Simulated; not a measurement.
# Cr2N2, HSE06: a self-consistent calculation at fixed positions

Program: an electronic-structure code (development build), plane waves with its own PAW datasets. The cell is a known structure type with other elements put in, at an estimated volume. It was generated, and needn't be a real material.

## Input

Lengths are in Å, energies in eV and positions fractional. Keys for the starting density, mixing and convergence are left out.

```yaml
crystal:
  lattice:
    - [1.480503, 2.564306, 0.0]
    - [-1.480503, 2.564306, 0.0]
    - [0.0, 0.0, 4.810238]
  atoms:
    - { symbol: Cr, position: [0.3333, 0.3334, 0.0], spin: 3.0 }
    - { symbol: Cr, position: [0.6666, 0.6667, 0.5], spin: -3.0 }
    - { symbol: "N", position: [0.3333, 0.3334, 0.375] }
    - { symbol: "N", position: [0.6666, 0.6667, 0.875] }
kpoints:
  mp_grid: { grid: [7, 7, 4], shift: [0, 0, 0] }
magnetization:
  spin_polarized: true
scf:
  occupations: { method: fermi_dirac }
hamiltonian:
  pseudopotentials: { kind: paw }
  xc: hse06
basis:
  ecutwfc: 420
```

## Result

- Free energy: -7521.1682 eV per cell, -1880.2920 eV per atom (its zero depends on the PAW datasets)
- Energy extrapolated to zero smearing: -7521.1466 eV per cell
- Valence electrons: 38
- k-points at the start of the run: 60
- Spin: collinear
- Total spin moment of the cell: about 0.0 μB

Electrons near each atom are the smooth valence density's integral over a sphere (radii in Å: Cr 1.40, N 1.02). The spheres may overlap, only waves up to 11 Å⁻¹ are summed, and the values aren't ionic charges. The spin moments are the program's own, from other spheres that don't overlap.

| Atom | Electrons | Spin moment, μB |
|---|---|---|
| Cr 1 | 15.19 | 1.73 |
| Cr 2 | 15.19 | -1.73 |
| N 3 | 5.40 | 0.07 |
| N 4 | 5.40 | -0.07 |

Long-wave Fourier components of the smooth valence density, as the integral over the cell of the density times exp(-iG·r), in electrons:

| h k l | d, Å | Re | Im |
|---|---|---|---|
| 0 1 0 | 2.564 | -11.4 | 0.00 |
| 1 0 0 | 2.564 | -11.4 | 0.00 |
| 1 1 0 | 2.564 | -11.4 | 0.00 |
| 0 0 2 | 2.405 | 15.9 | 5.62 |
| 0 1 1 | 2.263 | -3.19 | -9.83 |
| 0 1 -1 | 2.263 | 3.18 | -9.83 |
| 1 0 1 | 2.263 | -3.18 | -9.83 |
| 1 0 -1 | 2.263 | 3.19 | -9.83 |
| 1 1 1 | 2.263 | 3.19 | 9.83 |
| 1 1 -1 | 2.263 | -3.19 | 9.83 |
| 0 1 2 | 1.754 | -5.69 | -1.59 |
| 0 1 -2 | 1.754 | -5.68 | 1.60 |
| 1 0 2 | 1.754 | -5.68 | -1.60 |
| 1 0 -2 | 1.754 | -5.69 | 1.59 |

This state isn't known to be the ground state. A hybrid can settle in a wrong state on a partly filled d or f shell, so these values are doubtful.
